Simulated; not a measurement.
# N4Bi4Ca12, r2SCAN: a self-consistent calculation at fixed positions

Program: an electronic-structure code (development build), plane waves with its own PAW datasets. The cell is a slab in vacuum. It was generated, and needn't be a real material.

## Input

Lengths are in Å, energies in eV and positions fractional. Keys for the starting density, mixing and convergence are left out.

```yaml
crystal:
  lattice:
    - [4.790833, 0.0, 0.0]
    - [0.028462, -4.772885, 0.0]
    - [0.0, 0.0, 26.364315]
  atoms:
    - { symbol: "N", position: [0.497971, 0.588552, 0.056583] }
    - { symbol: "N", position: [0.489144, 0.475118, 0.227083] }
    - { symbol: "N", position: [0.461212, 0.455332, 0.400433] }
    - { symbol: "N", position: [0.46743, 0.412043, 0.597977] }
    - { symbol: Bi, position: [0.960944, 0.977562, 0.139548] }
    - { symbol: Bi, position: [0.957891, 0.988283, 0.309989] }
    - { symbol: Bi, position: [0.983791, 0.926202, 0.492511] }
    - { symbol: Bi, position: [0.981578, 0.916943, 0.676522] }
    - { symbol: Ca, position: [0.530649, 0.46204, 0.135025] }
    - { symbol: Ca, position: [0.507115, 0.508772, 0.321176] }
    - { symbol: Ca, position: [0.482216, 0.492611, 0.513031] }
    - { symbol: Ca, position: [0.456446, 0.385431, 0.671386] }
    - { symbol: Ca, position: [0.554029, 0.033078, 0.041565] }
    - { symbol: Ca, position: [0.537242, 0.008296, 0.211106] }
    - { symbol: Ca, position: [0.505091, 0.050815, 0.408274] }
    - { symbol: Ca, position: [0.474634, 0.953598, 0.604943] }
    - { symbol: Ca, position: [0.975392, 0.497408, 0.051649] }
    - { symbol: Ca, position: [0.01575, 0.498266, 0.234824] }
    - { symbol: Ca, position: [0.998083, 0.456089, 0.407693] }
    - { symbol: Ca, position: [0.929077, 0.441669, 0.588642] }
kpoints:
  mp_grid: { grid: [4, 4, 1], shift: [0.5, 0.0, 0.0] }
magnetization:
  spin_polarized: false
scf:
  occupations: { method: fermi_dirac }
  lower_state_search: "off"
hamiltonian:
  pseudopotentials: { kind: paw }
  xc: r2scan
basis:
  ecutwfc: 500
```

## Result

- Free energy: -73059.0615 eV per cell, -3652.9531 eV per atom (its zero depends on the PAW datasets)
- Energy extrapolated to zero smearing: -73058.9871 eV per cell
- Valence electrons: 200
- k-points at the start of the run: 8
- Spin: not polarised

Electrons near each atom are the smooth valence density's integral over a sphere (radii in Å: N 1.02, Bi 1.40, Ca 1.40). The spheres may overlap, only waves up to 11 Å⁻¹ are summed, and the values aren't ionic charges.

| Atom | Electrons |
|---|---|
| N 1 | 4.80 |
| N 2 | 4.80 |
| N 3 | 4.94 |
| N 4 | 5.03 |
| Bi 5 | 13.15 |
| Bi 6 | 13.09 |
| Bi 7 | 13.07 |
| Bi 8 | 13.06 |
| Ca 9 | 8.75 |
| Ca 10 | 8.71 |
| Ca 11 | 8.56 |
| Ca 12 | 8.92 |
| Ca 13 | 8.60 |
| Ca 14 | 8.68 |
| Ca 15 | 8.91 |
| Ca 16 | 8.73 |
| Ca 17 | 8.55 |
| Ca 18 | 8.62 |
| Ca 19 | 8.61 |
| Ca 20 | 8.64 |

Long-wave Fourier components of the smooth valence density, as its integral over the cell times exp(-iG·r), in electrons:

| h k l | d, Å | Re | Im |
|---|---|---|---|
| 0 0 1 | 26.364 | -43.0 | -50.9 |
| 0 0 2 | 13.182 | 3.89 | -48.0 |
| 0 0 3 | 8.788 | 15.5 | -5.92 |
| 0 0 4 | 6.591 | -15.5 | -0.48 |
| 0 0 5 | 5.273 | -3.28 | -22.7 |
| 1 0 0 | 4.791 | -3.02 | 11.9 |
| 0 1 0 | 4.773 | -1.82 | -2.32 |
| 1 0 1 | 4.714 | 5.08 | 5.53 |
| 1 0 -1 | 4.714 | -10.4 | 4.15 |
| 0 1 1 | 4.697 | -1.25 | 5.78 |
| 0 1 -1 | 4.697 | 2.57 | -1.35 |
| 1 0 2 | 4.503 | -0.36 | 4.42 |
| 1 0 -2 | 4.503 | -10.4 | -3.17 |
| 0 1 2 | 4.488 | -4.58 | -0.56 |

This state isn't known to be the ground state.
